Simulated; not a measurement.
# YGe2Co2, PBE: a self-consistent calculation at fixed positions

Program: an electronic-structure code (development build), plane waves with its own PAW datasets. The cell is a known structure type with other elements put in, at an estimated volume. It was generated, and needn't be a real material.

## Input

Lengths are in Å, energies in eV and positions fractional. Keys for the starting density, mixing and convergence are left out.

```yaml
crystal:
  lattice:
    - [0.0, 4.010299, 0.0]
    - [4.010299, 0.0, 0.0]
    - [2.005149, 2.005149, -5.078966]
  atoms:
    - { symbol: "Y", position: [0.0, 0.0, 0.0] }
    - { symbol: Ge, position: [0.3728, 0.3728, 0.2544] }
    - { symbol: Ge, position: [0.6272, 0.6272, 0.7456] }
    - { symbol: Co, position: [0.75, 0.25, 0.5] }
    - { symbol: Co, position: [0.25, 0.75, 0.5] }
kpoints:
  mp_grid: { grid: [5, 5, 4], shift: [0.5, 0.5, 0.0] }
magnetization:
  spin_polarized: false
scf:
  occupations: { method: gaussian, width: 0.2771 }
  lower_state_search: "off"
hamiltonian:
  pseudopotentials: { kind: paw }
  xc: pbe
basis:
  ecutwfc: 420
```

## Result

- Free energy: -22694.0269 eV per cell, -4538.8054 eV per atom (its zero depends on the PAW datasets)
- Energy extrapolated to zero smearing: -22693.9530 eV per cell
- Valence electrons: 73
- k-points at the start of the run: 33
- Spin: not polarised

Electrons near each atom are the smooth valence density's integral over a sphere (radii in Å: Y 1.40, Ge 1.40, Co 1.39). The spheres may overlap, only waves up to 11 Å⁻¹ are summed, and the values aren't ionic charges.

| Atom | Electrons |
|---|---|
| Y 1 | 8.85 |
| Ge 2 | 13.35 |
| Ge 3 | 13.35 |
| Co 4 | 16.82 |
| Co 5 | 16.82 |

Long-wave Fourier components of the smooth valence density, as its integral over the cell times exp(-iG·r), in electrons:

| h k l | d, Å | Re | Im |
|---|---|---|---|
| 0 0 1 | 5.079 | -22.9 | 0.00 |
| 0 1 0 | 3.730 | -8.55 | 0.00 |
| 0 1 1 | 3.730 | -8.55 | 0.00 |
| 1 0 0 | 3.730 | -8.55 | 0.00 |
| 1 0 1 | 3.730 | -8.55 | 0.00 |
| 1 1 1 | 2.836 | -0.95 | 0.00 |
| 1 -1 0 | 2.836 | -0.95 | 0.00 |
| 0 1 2 | 2.587 | 17.3 | 0.00 |
| 0 1 -1 | 2.587 | 17.3 | 0.00 |
| 1 0 2 | 2.587 | 17.3 | 0.00 |
| 1 0 -1 | 2.587 | 17.3 | 0.00 |
| 0 0 2 | 2.539 | 9.52 | 0.00 |
| 1 1 2 | 2.476 | 26.1 | 0.00 |
| 1 1 0 | 2.476 | 26.1 | 0.00 |

This state isn't known to be the ground state.
